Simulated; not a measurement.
# CoF6Rb2, PBE +U: a self-consistent calculation at fixed positions

Program: an electronic-structure code (development build), plane waves with its own PAW datasets. The cell is a known structure type with other elements put in, at an estimated volume. It was generated, and needn't be a real material.

## Input

Lengths are in Å, energies in eV and positions fractional. Keys for the starting density, mixing and convergence are left out.

```yaml
crystal:
  lattice:
    - [3.03916282, 5.26398077, 0.0]
    - [-3.03916282, 5.26398077, 0.0]
    - [0.0, 0.0, 4.80647184]
  atoms:
    - { symbol: Co, position: [0.0, 0.0, 0.0] }
    - { symbol: F, position: [0.156, 0.688, 0.202] }
    - { symbol: F, position: [0.156, 0.156, 0.202] }
    - { symbol: F, position: [0.688, 0.156, 0.202] }
    - { symbol: F, position: [0.844, 0.312, 0.798] }
    - { symbol: F, position: [0.312, 0.844, 0.798] }
    - { symbol: F, position: [0.844, 0.844, 0.798] }
    - { symbol: Rb, position: [0.33333, 0.33334, 0.669] }
    - { symbol: Rb, position: [0.66667, 0.66666, 0.331] }
kpoints:
  mp_grid: { grid: [4, 4, 4], shift: [0.0, 0.0, 0.5] }
magnetization:
  spin_polarized: false
scf:
  occupations: { method: gaussian, width: 0.2752 }
hamiltonian:
  pseudopotentials: { kind: paw }
  xc: pbe
  hubbard:
    projectors: all-electron-ortho-atomic
    sites: [{ species: Co, l: d, u_eff: 2.69 }]
basis:
  ecutwfc: 420
```

## Result

- Free energy: -16512.4075 eV per cell, -1834.7119 eV per atom (its zero depends on the PAW datasets)
- Energy extrapolated to zero smearing: -16512.2694 eV per cell
- Valence electrons: 77
- k-points at the start of the run: 10
- Spin: not polarised

Electrons near each atom are the smooth valence density's integral over a sphere (radii in Å: Co 1.39, F 0.96, Rb 1.40). The spheres may overlap, only waves up to 11 Å⁻¹ are summed, and the values aren't ionic charges.

| Atom | Electrons |
|---|---|
| Co 1 | 17.33 |
| F 2 | 6.62 |
| F 3 | 6.62 |
| F 4 | 6.62 |
| F 5 | 6.62 |
| F 6 | 6.62 |
| F 7 | 6.62 |
| Rb 8 | 7.45 |
| Rb 9 | 7.45 |

Eigenvalues of the Hubbard occupation matrices (for one spin):

- Co 1 3d: 0.38 0.38 0.89 0.94 0.94

Long-wave Fourier components of the smooth valence density, as the integral over the cell of the density times exp(-iG·r), in electrons:

| h k l | d, Å | Re | Im |
|---|---|---|---|
| 0 1 0 | 5.264 | 17.8 | 0.00 |
| 1 0 0 | 5.264 | 17.8 | 0.00 |
| 1 1 0 | 5.264 | 17.8 | 0.00 |
| 0 0 1 | 4.806 | 19.8 | 0.00 |
| 0 1 1 | 3.549 | 17.5 | 0.00 |
| 0 1 -1 | 3.549 | 18.8 | 0.00 |
| 1 0 1 | 3.549 | 17.5 | 0.00 |
| 1 0 -1 | 3.549 | 18.8 | 0.00 |
| 1 1 1 | 3.549 | 18.8 | 0.00 |
| 1 1 -1 | 3.549 | 17.5 | 0.00 |
| 1 2 0 | 3.039 | 10.2 | 0.00 |
| 1 -1 0 | 3.039 | 10.2 | 0.00 |
| 2 1 0 | 3.039 | 10.2 | 0.00 |
| 0 2 0 | 2.632 | -6.85 | 0.00 |

This state isn't known to be the ground state. Spin polarisation was switched off, and a magnetic state may lie much lower.
